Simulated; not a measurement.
# O12Ti4B4, PBE +U: a self-consistent calculation at fixed positions

Program: an electronic-structure code (development build), plane waves with its own PAW datasets. The cell matches entry 8103469 of the Crystallography Open Database, at 0.962 times its volume per atom.

## Input

Lengths are in Å, energies in eV and positions fractional. Keys for the starting density, mixing and convergence are left out.

```yaml
crystal:
  lattice:
    - [2.30612955, 1.33144765, 4.91909482]
    - [-4.6122591, 2.66289529, 9.83818963]
    - [0.0, -2.66288542, 4.91909482]
  atoms:
    - { symbol: O, position: [0.95163, 0.125, 0.54837] }
    - { symbol: O, position: [0.95163, 0.625, 0.54837] }
    - { symbol: O, position: [0.54837, 0.475815, 0.25] }
    - { symbol: O, position: [0.54837, 0.975815, 0.25] }
    - { symbol: O, position: [0.25, 0.274185, 0.95163] }
    - { symbol: O, position: [0.25, 0.774185, 0.95163] }
    - { symbol: O, position: [0.04837, 0.375, 0.45163] }
    - { symbol: O, position: [0.04837, 0.875, 0.45163] }
    - { symbol: O, position: [0.45163, 0.024185, 0.75] }
    - { symbol: O, position: [0.45163, 0.524185, 0.75] }
    - { symbol: O, position: [0.75, 0.225815, 0.04837] }
    - { symbol: O, position: [0.75, 0.725815, 0.04837] }
    - { symbol: Ti, position: [0.0, 0.0, 0.0], spin: 1.0 }
    - { symbol: Ti, position: [0.0, 0.5, 0.0], spin: 1.0 }
    - { symbol: Ti, position: [0.5, 0.25, 0.5], spin: 1.0 }
    - { symbol: Ti, position: [0.5, 0.75, 0.5], spin: 1.0 }
    - { symbol: B, position: [0.25, 0.125, 0.25] }
    - { symbol: B, position: [0.25, 0.625, 0.25] }
    - { symbol: B, position: [0.75, 0.375, 0.75] }
    - { symbol: B, position: [0.75, 0.875, 0.75] }
kpoints:
  mp_grid: { grid: [5, 3, 5], shift: [0.5, 0.0, 0.5] }
magnetization:
  spin_polarized: true
scf:
  occupations: { method: fermi_dirac, width: 0.0338 }
hamiltonian:
  pseudopotentials: { kind: paw }
  xc: pbe
  hubbard:
    projectors: all-electron-ortho-atomic
    sites: [{ species: Ti, l: d, u_eff: 1.59 }]
basis:
  ecutwfc: 420
```

## Result

- Free energy: -17449.1943 eV per cell, -872.4597 eV per atom (its zero depends on the PAW datasets)
- Energy extrapolated to zero smearing: -17449.1943 eV per cell
- Valence electrons: 132
- k-points at the start of the run: 24
- Spin: collinear
- Total spin moment of the cell: about 4.0 μB

Electrons near each atom are the smooth valence density's integral over a sphere (radii in Å: O 0.95, Ti 1.40, B 1.15). The spheres may overlap, only waves up to 11 Å⁻¹ are summed, and the values aren't ionic charges. The spin moments are the program's own, from other spheres that don't overlap.

| Atom | Electrons | Spin moment, μB |
|---|---|---|
| O 1 | 5.95 | -0.01 |
| O 2 | 5.95 | -0.01 |
| O 3 | 5.95 | -0.01 |
| O 4 | 5.95 | -0.01 |
| O 5 | 5.95 | -0.01 |
| O 6 | 5.95 | -0.01 |
| O 7 | 5.95 | -0.01 |
| O 8 | 5.95 | -0.01 |
| O 9 | 5.95 | -0.01 |
| O 10 | 5.95 | -0.01 |
| O 11 | 5.95 | -0.01 |
| O 12 | 5.95 | -0.01 |
| Ti 13 | 11.45 | 0.72 |
| Ti 14 | 11.45 | 0.72 |
| Ti 15 | 11.45 | 0.72 |
| Ti 16 | 11.45 | 0.72 |
| B 17 | 5.35 | 0.01 |
| B 18 | 5.35 | 0.01 |
| B 19 | 5.35 | 0.01 |
| B 20 | 5.35 | 0.01 |

Long-wave Fourier components of the smooth valence density, as its integral over the cell times exp(-iG·r), in electrons:

| h k l | d, Å | Re | Im |
|---|---|---|---|
| 0 0 1 | 3.856 | 0.08 | 0.00 |
| 1 0 0 | 3.856 | -0.08 | 0.00 |
| 0 2 1 | 3.513 | 18.5 | 0.00 |
| 1 2 0 | 3.513 | 18.5 | 0.00 |
| 1 0 1 | 3.513 | 18.4 | 0.00 |
| 1 4 1 | 2.710 | 37.4 | 0.00 |
| 1 2 2 | 2.710 | 37.4 | 0.00 |
| 2 2 1 | 2.710 | 37.4 | 0.00 |
| 2 4 2 | 2.459 | -25.6 | 0.00 |
| 1 4 2 | 2.374 | 0.37 | 0.00 |
| 2 4 1 | 2.374 | -0.37 | 0.00 |
| 1 -2 0 | 2.306 | 4.70 | 0.00 |
| 0 2 -1 | 2.306 | 4.70 | 0.00 |
| 1 0 -1 | 2.306 | 4.84 | 0.00 |

This state isn't known to be the ground state.
